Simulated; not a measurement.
# Hf2DySi2, a composed functional: a self-consistent calculation at fixed positions

Program: an electronic-structure code (development build), plane waves with its own PAW datasets. The cell is a known structure type with other elements put in, then strained and with its atoms displaced. It was generated, and needn't be a real material.

## Input

Lengths are in Å, energies in eV and positions fractional. Keys for the starting density, mixing and convergence are left out.

```yaml
crystal:
  lattice:
    - [0.046547, 4.17567, -0.022068]
    - [4.321209, 0.046547, 0.007439]
    - [2.173962, 2.140525, -5.511201]
  atoms:
    - { symbol: Hf, position: [0.721821, 0.237738, 0.497268] }
    - { symbol: Hf, position: [0.294025, 0.779967, 0.471382] }
    - { symbol: Dy, position: [0.004113, 0.99706, 0.002144] }
    - { symbol: Si, position: [0.391132, 0.385912, 0.222951] }
    - { symbol: Si, position: [0.639738, 0.626182, 0.744943] }
kpoints:
  mp_grid: { grid: [5, 5, 3], shift: [0.5, 0.5, 0.0] }
magnetization:
  spin_polarized: false
scf:
  occupations: { method: fermi_dirac }
  lower_state_search: "off"
hamiltonian:
  pseudopotentials: { kind: paw }
  xc:
    exchange: { pbe: { weight: 1.0, kappa: 0.887, mu: 0.2545 } }
    correlation: { pbe: { weight: 1.0, beta: 0.0478 } }
basis:
  ecutwfc: 420
```

## Result

- Free energy: -43518.0147 eV per cell, -8703.6029 eV per atom (its zero depends on the PAW datasets)
- Energy extrapolated to zero smearing: -43517.6270 eV per cell
- Valence electrons: 80
- k-points at the start of the run: 38
- Spin: not polarised

Electrons near each atom are the smooth valence density's integral over a sphere (radii in Å: Hf 1.40, Dy 1.40, Si 1.40). The spheres may overlap, only waves up to 11 Å⁻¹ are summed, and the values aren't ionic charges.

| Atom | Electrons |
|---|---|
| Hf 1 | 24.36 |
| Hf 2 | 24.37 |
| Dy 3 | 17.87 |
| Si 4 | 3.77 |
| Si 5 | 3.73 |

Long-wave Fourier components of the smooth valence density, as its integral over the cell times exp(-iG·r), in electrons:

| h k l | d, Å | Re | Im |
|---|---|---|---|
| 0 0 1 | 5.504 | -27.8 | -4.66 |
| 0 1 0 | 4.027 | 17.5 | 0.09 |
| 0 1 1 | 4.017 | 9.94 | -0.21 |
| 1 0 1 | 3.917 | 17.8 | -0.30 |
| 1 0 0 | 3.890 | 2.98 | 0.34 |
| 1 1 1 | 3.036 | -18.6 | -0.11 |
| 1 -1 0 | 2.970 | -19.6 | -0.90 |
| 0 1 -1 | 2.802 | 6.30 | 1.30 |
| 0 1 2 | 2.792 | 12.3 | -0.03 |
| 1 0 2 | 2.771 | 11.0 | -0.84 |
| 0 0 2 | 2.752 | 41.8 | 5.65 |
| 1 0 -1 | 2.741 | 22.8 | -1.87 |
| 1 1 2 | 2.664 | 42.9 | 2.47 |
| 1 1 0 | 2.652 | 41.2 | -3.22 |

This state isn't known to be the ground state.
